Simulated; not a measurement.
# As3Ag2Nd2P, r2SCAN: a self-consistent calculation at fixed positions

Program: an electronic-structure code (development build), plane waves with its own PAW datasets. The cell is a crystal's, with a point defect. It was generated, and needn't be a real material.

## Input

Lengths are in Å, energies in eV and positions fractional. Keys for the starting density, mixing and convergence are left out.

```yaml
crystal:
  lattice:
    - [3.825034, -0.039062, 0.055653]
    - [-0.039447, 4.009503, 0.093582]
    - [0.145665, 0.242553, 10.598488]
  atoms:
    - { symbol: As, position: [0.295864, 0.232888, 0.175103] }
    - { symbol: As, position: [0.712893, 0.737254, 0.838997] }
    - { symbol: Ag, position: [0.124097, 0.758403, 0.977946] }
    - { symbol: Ag, position: [0.807086, 0.186104, 0.028972] }
    - { symbol: Nd, position: [0.295077, 0.226476, 0.712853] }
    - { symbol: Nd, position: [0.7349, 0.735079, 0.257938] }
    - { symbol: As, position: [0.221146, 0.715324, 0.490153] }
    - { symbol: P, position: [0.818721, 0.254482, 0.529397] }
kpoints:
  mp_grid: { grid: [5, 5, 2], shift: [0.5, 0.5, 0.0] }
magnetization:
  spin_polarized: false
scf:
  occupations: { method: fermi_dirac }
  lower_state_search: standard
hamiltonian:
  pseudopotentials: { kind: paw }
  xc: r2scan
basis:
  ecutwfc: 500
```

## Result

- Free energy: -45248.9515 eV per cell, -5656.1189 eV per atom (its zero depends on the PAW datasets)
- Energy extrapolated to zero smearing: -45248.6036 eV per cell
- Valence electrons: 116
- k-points at the start of the run: 26
- Spin: not polarised

Electrons near each atom are the smooth valence density's integral over a sphere (radii in Å: As 1.40, Ag 1.40, Nd 1.40, P 1.39). The spheres may overlap, only waves up to 11 Å⁻¹ are summed, and the values aren't ionic charges.

| Atom | Electrons |
|---|---|
| As 1 | 14.46 |
| As 2 | 14.52 |
| Ag 3 | 18.72 |
| Ag 4 | 18.65 |
| Nd 5 | 11.61 |
| Nd 6 | 11.60 |
| As 7 | 14.06 |
| P 8 | 4.53 |

Long-wave Fourier components of the smooth valence density, as its integral over the cell times exp(-iG·r), in electrons:

| h k l | d, Å | Re | Im |
|---|---|---|---|
| 0 0 1 | 10.587 | 27.7 | -1.79 |
| 0 0 2 | 5.293 | 14.0 | -3.64 |
| 0 1 0 | 4.006 | 4.82 | 9.87 |
| 1 0 0 | 3.823 | 9.55 | -5.03 |
| 0 1 1 | 3.806 | 1.94 | -5.62 |
| 0 1 -1 | 3.690 | 15.6 | -4.23 |
| 1 0 1 | 3.630 | 8.71 | 14.1 |
| 1 0 -1 | 3.563 | 10.5 | 14.5 |
| 0 0 3 | 3.529 | -3.98 | 2.36 |
| 0 1 2 | 3.268 | -29.6 | 6.27 |
| 1 0 2 | 3.143 | 9.00 | -3.45 |
| 0 1 -2 | 3.125 | 33.8 | 14.3 |
| 1 0 -2 | 3.058 | 32.4 | -7.08 |
| 1 -1 0 | 2.795 | 2.08 | -4.45 |

This state isn't known to be the ground state.
